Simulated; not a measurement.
# Ga2Ge2Li2, r2SCAN with spin-orbit coupling: a self-consistent calculation at fixed positions

Program: an electronic-structure code (development build), plane waves with its own PAW datasets. The cell is strained, with displaced atoms. It was generated, and needn't be a real material.

## Input

Lengths are in Å, energies in eV and positions fractional. Keys for the starting density, mixing and convergence are left out.

```yaml
crystal:
  lattice:
    - [4.207291, -0.001527, -0.001486]
    - [-2.104968, 3.634407, -0.002478]
    - [-0.002415, -0.006043, 6.835892]
  atoms:
    - { symbol: Ga, position: [0.359528, 0.643355, 0.079915] }
    - { symbol: Ga, position: [0.624316, 0.273988, 0.58311] }
    - { symbol: Ge, position: [0.369297, 0.772825, 0.436574] }
    - { symbol: Ge, position: [0.654695, 0.275047, 0.958871] }
    - { symbol: Li, position: [0.958923, 0.927009, 0.257334] }
    - { symbol: Li, position: [0.927284, 0.947828, 0.730426] }
kpoints:
  mp_grid: { grid: [5, 5, 3], shift: [0.5, 0.5, 0.5] }
magnetization:
  noncollinear: true
  spin_orbit: true
scf:
  occupations: { method: gaussian, width: 0.0453 }
hamiltonian:
  pseudopotentials: { kind: paw_fr }
  xc: r2scan
basis:
  ecutwfc: 500
```

## Result

- Free energy: -16586.4443 eV per cell, -2764.4074 eV per atom (its zero depends on the PAW datasets)
- Energy extrapolated to zero smearing: -16586.4441 eV per cell
- Valence electrons: 60
- k-points at the start of the run: 38
- Spin: spinor wavefunctions, with every site's spin moment under 0.01 μB

Electrons near each atom are the smooth valence density's integral over a sphere (radii in Å: Ga 1.40, Ge 1.40, Li 1.40). The spheres may overlap, only waves up to 11 Å⁻¹ are summed, and the values aren't ionic charges.

| Atom | Electrons |
|---|---|
| Ga 1 | 12.18 |
| Ga 2 | 12.37 |
| Ge 3 | 13.30 |
| Ge 4 | 13.07 |
| Li 5 | 2.81 |
| Li 6 | 2.70 |

Long-wave Fourier components of the smooth valence density, as the integral over the cell of the density times exp(-iG·r), in electrons:

| h k l | d, Å | Re | Im |
|---|---|---|---|
| 0 0 1 | 6.836 | 0.21 | -1.52 |
| 1 -1 0 | 3.642 | -20.7 | 0.33 |
| 1 0 0 | 3.640 | -23.0 | 1.76 |
| 0 1 0 | 3.634 | -4.15 | -0.40 |
| 0 0 2 | 3.418 | 22.6 | -4.30 |
| 1 0 -1 | 3.215 | 13.2 | 1.98 |
| 1 -1 1 | 3.215 | 14.9 | 2.21 |
| 1 -1 -1 | 3.214 | -8.30 | 3.15 |
| 1 0 1 | 3.211 | -11.1 | 3.21 |
| 0 1 -1 | 3.211 | -22.0 | -5.64 |
| 0 1 1 | 3.206 | 7.79 | -3.24 |
| 1 0 -2 | 2.494 | -17.8 | -2.42 |
| 1 -1 2 | 2.493 | -16.3 | -3.46 |
| 1 -1 -2 | 2.492 | -17.4 | 2.21 |

This state isn't known to be the ground state.
